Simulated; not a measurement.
# SnNSc3, a composed functional with spin-orbit coupling: a self-consistent calculation at fixed positions

Program: an electronic-structure code (development build), plane waves with its own PAW datasets. The cell is a known structure type with other elements put in, then strained and with its atoms displaced. It was generated, and needn't be a real material.

## Input

Lengths are in Å, energies in eV and positions fractional. Keys for the starting density, mixing and convergence are left out.

```yaml
crystal:
  lattice:
    - [4.600101, 0.047804, 0.026457]
    - [0.047804, 4.60691, -0.025277]
    - [0.026457, -0.025277, 4.631289]
  atoms:
    - { symbol: Sn, position: [0.049758, 0.01674, 0.046989] }
    - { symbol: "N", position: [0.508234, 0.484665, 0.482585] }
    - { symbol: Sc, position: [0.507707, 0.513366, 0.01818] }
    - { symbol: Sc, position: [0.006944, 0.512227, 0.516397] }
    - { symbol: Sc, position: [0.472972, 0.967885, 0.487497] }
kpoints:
  mp_grid: { grid: [2, 2, 2], shift: [0, 0, 0] }
magnetization:
  noncollinear: true
  spin_orbit: true
scf:
  occupations: { method: fermi_dirac }
hamiltonian:
  pseudopotentials: { kind: paw_fr }
  xc:
    exchange: pbe
    correlation: pbe
    exx: { coeff: 0.119, omega: 0.162 }
basis:
  ecutwfc: 420
```

## Result

The hybrid ran on the mesh above. Its free energy and density were then corrected to a 4×4×4 mesh, by adding the change that a PBE run showed between the two meshes.

- Free energy: -12822.9287 eV per cell, -2564.5857 eV per atom (its zero depends on the PAW datasets)
- Valence electrons: 52
- k-points at the start of the run: 8
- Spin: spinor wavefunctions, with every site's spin moment under 0.01 μB

Electrons near each atom are the smooth valence density's integral over a sphere (radii in Å: Sn 1.40, N 1.02, Sc 1.40). The spheres may overlap, only waves up to 11 Å⁻¹ are summed, and the values aren't ionic charges.

| Atom | Electrons |
|---|---|
| Sn 1 | 12.36 |
| N 2 | 4.83 |
| Sc 3 | 9.59 |
| Sc 4 | 9.55 |
| Sc 5 | 9.61 |

Long-wave Fourier components of the smooth valence density, as its integral over the cell times exp(-iG·r), in electrons:

| h k l | d, Å | Re | Im |
|---|---|---|---|
| 0 0 1 | 4.631 | -2.23 | -4.44 |
| 0 1 0 | 4.606 | -1.94 | 1.49 |
| 1 0 0 | 4.599 | -2.20 | -4.55 |
| 1 1 0 | 3.289 | 5.49 | -5.98 |
| 0 1 -1 | 3.284 | 5.67 | 0.75 |
| 1 0 1 | 3.282 | 4.11 | -1.04 |
| 0 1 1 | 3.248 | 5.24 | -4.38 |
| 1 0 -1 | 3.244 | 5.69 | -0.99 |
| 1 -1 0 | 3.221 | 5.44 | -2.10 |
| 1 1 1 | 2.682 | 18.6 | -5.41 |
| 1 1 -1 | 2.681 | 21.0 | 0.77 |
| 1 -1 1 | 2.664 | 20.1 | -3.94 |
| 1 -1 -1 | 2.625 | 20.7 | 2.40 |
| 0 0 2 | 2.315 | 22.1 | -4.23 |

This state isn't known to be the ground state.
